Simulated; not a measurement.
# YSn3, r2SCAN: a self-consistent calculation at fixed positions

Program: an electronic-structure code (development build), plane waves with its own PAW datasets. The cell is a known structure type with other elements put in, at an estimated volume, with no exact symmetry. It was generated, and needn't be a real material.

## Input

Lengths are in Å, energies in eV and positions fractional. Keys for the starting density, mixing and convergence are left out.

```yaml
crystal:
  lattice:
    - [4.64441265, -0.04854863, 0.00656828]
    - [-0.04854863, 4.67675386, 0.05104363]
    - [0.00656828, 0.05104363, 4.74905037]
  atoms:
    - { symbol: "Y", position: [0.942762, 0.91615, 0.990584] }
    - { symbol: Sn, position: [0.983716, 0.489619, 0.403781] }
    - { symbol: Sn, position: [0.410323, 0.911781, 0.492487] }
    - { symbol: Sn, position: [0.498528, 0.575208, 0.036359] }
kpoints:
  mp_grid: { grid: [4, 4, 4], shift: [0.0, 0.5, 0.5] }
magnetization:
  spin_polarized: false
scf:
  occupations: { method: fermi_dirac, width: 0.0116 }
  lower_state_search: "off"
hamiltonian:
  pseudopotentials: { kind: paw }
  xc: r2scan
basis:
  ecutwfc: 500
```

## Result

- Free energy: -21974.7333 eV per cell, -5493.6833 eV per atom (its zero depends on the PAW datasets)
- Energy extrapolated to zero smearing: -21974.7327 eV per cell
- Valence electrons: 53
- k-points at the start of the run: 32
- Spin: not polarised

Electrons near each atom are the smooth valence density's integral over a sphere (radii in Å: Y 1.40, Sn 1.40). The spheres may overlap, only waves up to 11 Å⁻¹ are summed, and the values aren't ionic charges.

| Atom | Electrons |
|---|---|
| Y 1 | 9.05 |
| Sn 2 | 12.39 |
| Sn 3 | 12.37 |
| Sn 4 | 12.52 |

Long-wave Fourier components of the smooth valence density, as its integral over the cell times exp(-iG·r), in electrons:

| h k l | d, Å | Re | Im |
|---|---|---|---|
| 0 0 1 | 4.748 | -1.54 | -8.77 |
| 0 1 0 | 4.675 | -4.66 | 13.9 |
| 1 0 0 | 4.644 | -2.06 | -2.07 |
| 0 1 1 | 3.368 | -2.34 | 9.60 |
| 1 -1 0 | 3.330 | -4.15 | 2.66 |
| 1 0 1 | 3.325 | -2.86 | 3.57 |
| 1 0 -1 | 3.315 | -3.19 | 8.31 |
| 0 1 -1 | 3.296 | -3.68 | -3.91 |
| 1 1 0 | 3.261 | -1.18 | -8.78 |
| 1 -1 -1 | 2.743 | 24.2 | -0.50 |
| 1 1 1 | 2.710 | 16.6 | 11.0 |
| 1 -1 1 | 2.709 | 25.1 | 6.17 |
| 1 1 -1 | 2.667 | 20.1 | 4.89 |
| 0 0 2 | 2.374 | 18.3 | 4.15 |

This state isn't known to be the ground state.
